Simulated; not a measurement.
# N6Br4Re2S4, r2SCAN: a self-consistent calculation at fixed positions

Program: an electronic-structure code (development build), plane waves with its own PAW datasets. The cell is a known structure type with other elements put in, at an estimated volume. It was generated, and needn't be a real material.

## Input

Lengths are in Å, energies in eV and positions fractional. Keys for the starting density, mixing and convergence are left out.

```yaml
crystal:
  lattice:
    - [5.836843, 0.0, 0.0]
    - [-0.937593, 7.045701, 0.0]
    - [-1.319619, -0.922513, 7.730654]
  atoms:
    - { symbol: "N", position: [0.9345, 0.078, 0.8591] }
    - { symbol: "N", position: [0.0655, 0.922, 0.1409] }
    - { symbol: "N", position: [0.3392, 0.3044, 0.8423] }
    - { symbol: "N", position: [0.6608, 0.6956, 0.1577] }
    - { symbol: Br, position: [0.3741, 0.8763, 0.8243] }
    - { symbol: Br, position: [0.6259, 0.1237, 0.1757] }
    - { symbol: Re, position: [0.2422, 0.1502, 0.9846] }
    - { symbol: Re, position: [0.7578, 0.8498, 0.0154] }
    - { symbol: S, position: [0.2559, 0.3705, 0.6538] }
    - { symbol: S, position: [0.7441, 0.6295, 0.3462] }
    - { symbol: "N", position: [0.9853, 0.266, 0.5792] }
    - { symbol: "N", position: [0.0147, 0.734, 0.4208] }
    - { symbol: Br, position: [0.1966, 0.377, 0.2017] }
    - { symbol: Br, position: [0.8034, 0.623, 0.7983] }
    - { symbol: S, position: [0.8169, 0.1262, 0.6713] }
    - { symbol: S, position: [0.1831, 0.8738, 0.3287] }
kpoints:
  mp_grid: { grid: [3, 3, 3], shift: [0.5, 0.0, 0.5] }
magnetization:
  spin_polarized: false
scf:
  occupations: { method: gaussian, width: 0.0356 }
  lower_state_search: "off"
hamiltonian:
  pseudopotentials: { kind: paw }
  xc: r2scan
total_charge: -1
basis:
  ecutwfc: 500
```

## Result

- Free energy: -38855.6061 eV per cell, -2428.4754 eV per atom (its zero depends on the PAW datasets)
- Energy extrapolated to zero smearing: -38855.5993 eV per cell
- Valence electrons: 113
- k-points at the start of the run: 14
- Spin: not polarised

Electrons near each atom are the smooth valence density's integral over a sphere (radii in Å: N 1.02, Br 1.40, Re 1.40, S 1.32). The spheres may overlap, only waves up to 11 Å⁻¹ are summed, and the values aren't ionic charges.

| Atom | Electrons |
|---|---|
| N 1 | 5.22 |
| N 2 | 5.22 |
| N 3 | 5.28 |
| N 4 | 5.28 |
| Br 5 | 6.29 |
| Br 6 | 6.29 |
| Re 7 | 14.56 |
| Re 8 | 14.56 |
| S 9 | 6.26 |
| S 10 | 6.26 |
| N 11 | 5.24 |
| N 12 | 5.24 |
| Br 13 | 6.31 |
| Br 14 | 6.31 |
| S 15 | 6.36 |
| S 16 | 6.36 |

Long-wave Fourier components of the smooth valence density, as its integral over the cell times exp(-iG·r), in electrons:

| h k l | d, Å | Re | Im |
|---|---|---|---|
| 0 0 1 | 7.731 | 27.9 | 0.00 |
| 0 1 0 | 6.996 | 19.5 | 0.00 |
| 1 0 0 | 5.689 | 13.0 | 0.00 |
| 0 1 -1 | 5.523 | 6.40 | 0.00 |
| 1 0 -1 | 5.041 | -10.4 | 0.00 |
| 0 1 1 | 4.906 | 32.1 | 0.00 |
| 1 -1 0 | 4.780 | 28.7 | 0.00 |
| 1 0 1 | 4.230 | -4.31 | 0.00 |
| 1 -1 -1 | 4.203 | 30.4 | 0.00 |
| 1 1 0 | 4.121 | -19.6 | 0.00 |
| 1 1 -1 | 3.985 | -21.2 | 0.00 |
| 1 -1 1 | 3.941 | 13.2 | 0.00 |
| 0 0 2 | 3.865 | 1.82 | 0.00 |
| 0 1 -2 | 3.567 | 18.9 | 0.00 |

This state isn't known to be the ground state.
